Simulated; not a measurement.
# V2F4, r2SCAN +U: a self-consistent calculation at fixed positions

Program: an electronic-structure code (development build), plane waves with its own PAW datasets. The cell is a known structure type with other elements put in, at an estimated volume. It was generated, and needn't be a real material.

## Input

Lengths are in Å, energies in eV and positions fractional. Keys for the starting density, mixing and convergence are left out.

```yaml
crystal:
  lattice:
    - [4.94701344, 0.0, 0.0]
    - [0.0, 4.94701344, 0.0]
    - [0.0, 0.0, 3.25192758]
  atoms:
    - { symbol: V, position: [0.0, 0.0, 0.0], spin: 3.0 }
    - { symbol: V, position: [0.5, 0.5, 0.5], spin: 3.0 }
    - { symbol: F, position: [0.304, 0.304, 0.0] }
    - { symbol: F, position: [0.696, 0.696, 0.0] }
    - { symbol: F, position: [0.804, 0.196, 0.5] }
    - { symbol: F, position: [0.196, 0.804, 0.5] }
kpoints:
  mp_grid: { grid: [4, 4, 6], shift: [0.0, 0.0, 0.5] }
magnetization:
  spin_polarized: true
scf:
  occupations: { method: fermi_dirac }
hamiltonian:
  pseudopotentials: { kind: paw }
  xc: r2scan
  hubbard:
    projectors: all-electron-ortho-atomic
    sites: [{ species: V, l: d, u_eff: 5.02 }]
basis:
  ecutwfc: 500
```

## Result

- Free energy: -9077.6279 eV per cell, -1512.9380 eV per atom (its zero depends on the PAW datasets)
- Energy extrapolated to zero smearing: -9077.6279 eV per cell
- Valence electrons: 54
- k-points at the start of the run: 18
- Spin: collinear
- Total spin moment of the cell: about 6.0 μB

Electrons near each atom are the smooth valence density's integral over a sphere (radii in Å: V 1.40, F 0.96). The spheres may overlap, only waves up to 11 Å⁻¹ are summed, and the values aren't ionic charges. The spin moments are the program's own, from other spheres that don't overlap.

| Atom | Electrons | Spin moment, μB |
|---|---|---|
| V 1 | 11.98 | 2.35 |
| V 2 | 11.98 | 2.35 |
| F 3 | 6.78 | 0.02 |
| F 4 | 6.78 | 0.02 |
| F 5 | 6.78 | 0.02 |
| F 6 | 6.78 | 0.02 |

Long-wave Fourier components of the smooth valence density, as its integral over the cell times exp(-iG·r), in electrons:

| h k l | d, Å | Re | Im |
|---|---|---|---|
| 1 1 0 | 3.498 | 20.8 | 0.00 |
| 1 -1 0 | 3.498 | 20.8 | 0.00 |
| 0 1 1 | 2.717 | 8.64 | 0.00 |
| 0 1 -1 | 2.717 | 8.64 | 0.00 |
| 1 0 1 | 2.717 | 8.64 | 0.00 |
| 1 0 -1 | 2.717 | 8.64 | 0.00 |
| 0 2 0 | 2.474 | -0.67 | 0.00 |
| 2 0 0 | 2.474 | -0.67 | 0.00 |
| 1 1 1 | 2.382 | -16.9 | 0.00 |
| 1 1 -1 | 2.382 | -16.9 | 0.00 |
| 1 -1 1 | 2.382 | 16.9 | 0.00 |
| 1 -1 -1 | 2.382 | 16.9 | 0.00 |
| 1 2 0 | 2.212 | 10.5 | 0.00 |
| 1 -2 0 | 2.212 | -10.5 | 0.00 |

This state isn't known to be the ground state.
